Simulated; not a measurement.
# SeSr2H6, r2SCAN: a self-consistent calculation at fixed positions

Program: an electronic-structure code (development build), plane waves with its own PAW datasets. The cell is a known structure type with other elements put in, at an estimated volume. It was generated, and needn't be a real material.

## Input

Lengths are in Å, energies in eV and positions fractional. Keys for the starting density, mixing and convergence are left out.

```yaml
crystal:
  lattice:
    - [0.0, 3.958156, 3.958156]
    - [3.958156, 0.0, 3.958156]
    - [3.958156, 3.958156, 0.0]
  atoms:
    - { symbol: Se, position: [0.0, 0.0, 0.0] }
    - { symbol: Sr, position: [0.25, 0.25, 0.25] }
    - { symbol: Sr, position: [0.75, 0.75, 0.75] }
    - { symbol: H, position: [0.777, 0.223, 0.223] }
    - { symbol: H, position: [0.223, 0.777, 0.223] }
    - { symbol: H, position: [0.223, 0.777, 0.777] }
    - { symbol: H, position: [0.777, 0.223, 0.777] }
    - { symbol: H, position: [0.223, 0.223, 0.777] }
    - { symbol: H, position: [0.777, 0.777, 0.223] }
kpoints:
  mp_grid: { grid: [4, 4, 4], shift: [0.0, 0.0, 0.0] }
magnetization:
  spin_polarized: false
scf:
  occupations: { method: fermi_dirac, width: 0.0883 }
  lower_state_search: "off"
hamiltonian:
  pseudopotentials: { kind: paw }
  xc: r2scan
basis:
  ecutwfc: 500
```

## Result

- Free energy: -12681.4450 eV per cell, -1409.0494 eV per atom (its zero depends on the PAW datasets)
- Energy extrapolated to zero smearing: -12681.4233 eV per cell
- Valence electrons: 42
- k-points at the start of the run: 8
- Spin: not polarised

Electrons near each atom are the smooth valence density's integral over a sphere (radii in Å: Se 1.40, Sr 1.40, H 0.66). The spheres may overlap, only waves up to 11 Å⁻¹ are summed, and the values aren't ionic charges.

| Atom | Electrons |
|---|---|
| Se 1 | 15.38 |
| Sr 2 | 8.01 |
| Sr 3 | 8.01 |
| H 4 | 0.64 |
| H 5 | 0.64 |
| H 6 | 0.64 |
| H 7 | 0.64 |
| H 8 | 0.64 |
| H 9 | 0.64 |

Long-wave Fourier components of the smooth valence density, as its integral over the cell times exp(-iG·r), in electrons:

| h k l | d, Å | Re | Im |
|---|---|---|---|
| 0 0 1 | 4.571 | 13.9 | 0.00 |
| 0 1 0 | 4.571 | 13.9 | 0.00 |
| 1 0 0 | 4.571 | 13.9 | 0.00 |
| 1 1 1 | 4.571 | 13.9 | 0.00 |
| 0 1 1 | 3.958 | 2.33 | 0.00 |
| 1 0 1 | 3.958 | 2.33 | 0.00 |
| 1 1 0 | 3.958 | 2.33 | 0.00 |
| 0 1 -1 | 2.799 | 17.7 | 0.00 |
| 1 0 -1 | 2.799 | 17.7 | 0.00 |
| 1 1 2 | 2.799 | 17.7 | 0.00 |
| 1 2 1 | 2.799 | 17.7 | 0.00 |
| 1 -1 0 | 2.799 | 17.7 | 0.00 |
| 2 1 1 | 2.799 | 17.7 | 0.00 |
| 0 1 2 | 2.387 | 9.00 | 0.00 |

This state isn't known to be the ground state.
